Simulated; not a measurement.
# Ta5Sr2O9, r2SCAN: a self-consistent calculation at fixed positions

Program: an electronic-structure code (development build), plane waves with its own PAW datasets. The cell is disordered. It was generated, and needn't be a real material.

## Input

Lengths are in Å, energies in eV and positions fractional. Keys for the starting density, mixing and convergence are left out.

```yaml
crystal:
  lattice:
    - [7.147049, 0.822339, -0.752511]
    - [0.260809, 6.058298, -0.549135]
    - [0.217806, -1.053509, 5.067087]
  atoms:
    - { symbol: Ta, position: [0.593713, 0.744163, 0.390719] }
    - { symbol: Ta, position: [0.414955, 0.109699, 0.150247] }
    - { symbol: Ta, position: [0.564542, 0.392082, 0.880199] }
    - { symbol: Ta, position: [0.190782, 0.820647, 0.309145] }
    - { symbol: Ta, position: [0.843997, 0.097328, 0.518725] }
    - { symbol: Sr, position: [0.118775, 0.548015, 0.714011] }
    - { symbol: Sr, position: [0.997968, 0.287261, 0.111539] }
    - { symbol: O, position: [0.304212, 0.166808, 0.608108] }
    - { symbol: O, position: [0.376317, 0.736791, 0.952888] }
    - { symbol: O, position: [0.501673, 0.427277, 0.457157] }
    - { symbol: O, position: [0.097289, 0.953989, 0.740491] }
    - { symbol: O, position: [0.863846, 0.689009, 0.173176] }
    - { symbol: O, position: [0.682773, 0.974677, 0.794516] }
    - { symbol: O, position: [0.664159, 0.824624, 0.012615] }
    - { symbol: O, position: [0.37586, 0.8618, 0.711812] }
    - { symbol: O, position: [0.68682, 0.325912, 0.271984] }
kpoints:
  mp_grid: { grid: [3, 3, 4], shift: [0.0, 0.5, 0.0] }
magnetization:
  spin_polarized: false
scf:
  occupations: { method: gaussian, width: 0.011 }
  lower_state_search: "off"
hamiltonian:
  pseudopotentials: { kind: paw }
  xc: r2scan
basis:
  ecutwfc: 500
```

## Result

- Free energy: -61931.7234 eV per cell, -3870.7327 eV per atom (its zero depends on the PAW datasets)
- Energy extrapolated to zero smearing: -61931.7229 eV per cell
- Valence electrons: 139
- k-points at the start of the run: 19
- Spin: not polarised

Electrons near each atom are the smooth valence density's integral over a sphere (radii in Å: Ta 1.40, Sr 1.40, O 0.95). The spheres may overlap, only waves up to 11 Å⁻¹ are summed, and the values aren't ionic charges.

| Atom | Electrons |
|---|---|
| Ta 1 | 11.12 |
| Ta 2 | 11.04 |
| Ta 3 | 11.06 |
| Ta 4 | 11.11 |
| Ta 5 | 11.11 |
| Sr 6 | 8.23 |
| Sr 7 | 8.35 |
| O 8 | 5.55 |
| O 9 | 5.71 |
| O 10 | 5.68 |
| O 11 | 5.67 |
| O 12 | 5.58 |
| O 13 | 5.61 |
| O 14 | 5.60 |
| O 15 | 5.63 |
| O 16 | 5.71 |

Long-wave Fourier components of the smooth valence density, as its integral over the cell times exp(-iG·r), in electrons:

| h k l | d, Å | Re | Im |
|---|---|---|---|
| 1 0 0 | 7.129 | -19.1 | 1.18 |
| 0 1 0 | 5.766 | 13.2 | 5.39 |
| 0 0 1 | 4.956 | -1.31 | -4.22 |
| 1 1 0 | 4.846 | 9.41 | -5.97 |
| 0 1 -1 | 4.419 | -7.57 | -1.96 |
| 1 -1 0 | 4.191 | -4.01 | -2.64 |
| 1 0 -1 | 4.143 | -12.0 | 0.83 |
| 1 1 -1 | 4.030 | -3.07 | -7.51 |
| 1 0 1 | 3.999 | 2.59 | 1.68 |
| 2 0 0 | 3.565 | 2.71 | -7.81 |
| 1 -1 1 | 3.531 | -14.7 | -3.07 |
| 0 1 1 | 3.326 | -2.70 | 4.70 |
| 2 1 0 | 3.254 | -4.18 | 2.49 |
| 1 1 1 | 3.086 | -17.5 | 2.29 |

This state isn't known to be the ground state.
